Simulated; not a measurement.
# O6Cr2, PBEsol: a self-consistent calculation at fixed positions

Program: an electronic-structure code (development build), plane waves with its own PAW datasets. The cell is strained, with displaced atoms. It was generated, and needn't be a real material.

## Input

Lengths are in Å, energies in eV and positions fractional. Keys for the starting density, mixing and convergence are left out.

```yaml
crystal:
  lattice:
    - [2.37386005, 4.25837444, -0.00501157]
    - [2.38437186, -4.26425746, 0.01055717]
    - [-0.00665031, 0.0104489, -5.73822783]
  atoms:
    - { symbol: O, position: [0.14355976, 0.45669793, 0.7506105] }
    - { symbol: O, position: [0.45617819, 0.13952189, 0.25046907] }
    - { symbol: Cr, position: [0.901863, 0.0985746, 0.75193043] }
    - { symbol: Cr, position: [0.10253754, 0.90112387, 0.2516642] }
    - { symbol: O, position: [0.88236402, 0.88494582, 0.00024266] }
    - { symbol: O, position: [0.88164771, 0.88041216, 0.49988681] }
    - { symbol: O, position: [0.65322968, 0.21373741, 0.74933609] }
    - { symbol: O, position: [0.21046967, 0.66120033, 0.25011345] }
kpoints:
  mp_grid: { grid: [4, 4, 3], shift: [0.5, 0.5, 0.0] }
magnetization:
  spin_polarized: false
scf:
  occupations: { method: fermi_dirac }
  lower_state_search: "off"
hamiltonian:
  pseudopotentials: { kind: paw }
  xc: pbesol
basis:
  ecutwfc: 420
```

## Result

- Free energy: -10057.9133 eV per cell, -1257.2392 eV per atom (its zero depends on the PAW datasets)
- Energy extrapolated to zero smearing: -10057.9128 eV per cell
- Valence electrons: 64
- k-points at the start of the run: 24
- Spin: not polarised

Electrons near each atom are the smooth valence density's integral over a sphere (radii in Å: O 0.95, Cr 1.40). The spheres may overlap, only waves up to 11 Å⁻¹ are summed, and the values aren't ionic charges.

| Atom | Electrons |
|---|---|
| O 1 | 5.76 |
| O 2 | 5.81 |
| Cr 3 | 16.92 |
| Cr 4 | 17.30 |
| O 5 | 5.72 |
| O 6 | 5.72 |
| O 7 | 5.65 |
| O 8 | 5.77 |

Long-wave Fourier components of the smooth valence density, as the integral over the cell of the density times exp(-iG·r), in electrons:

| h k l | d, Å | Re | Im |
|---|---|---|---|
| 1 -1 0 | 4.261 | 3.43 | -0.37 |
| 0 1 0 | 4.159 | 22.0 | 0.98 |
| 1 0 0 | 4.150 | 21.6 | 0.57 |
| 1 -1 1 | 3.427 | -24.2 | 0.83 |
| 1 -1 -1 | 3.415 | 24.2 | -0.10 |
| 0 1 -1 | 3.374 | -17.6 | 3.77 |
| 1 0 -1 | 3.363 | 17.6 | -3.64 |
| 1 0 1 | 3.362 | -17.5 | 3.82 |
| 0 1 1 | 3.361 | 17.7 | -4.18 |
| 0 0 2 | 2.869 | -26.2 | 0.43 |
| 1 -2 0 | 2.442 | 6.24 | -13.2 |
| 2 -1 0 | 2.437 | 6.17 | 13.8 |
| 1 -1 2 | 2.384 | 12.4 | 0.45 |
| 1 1 0 | 2.379 | 15.2 | 16.6 |

This state isn't known to be the ground state. Spin polarisation was switched off, and a magnetic state may lie much lower.
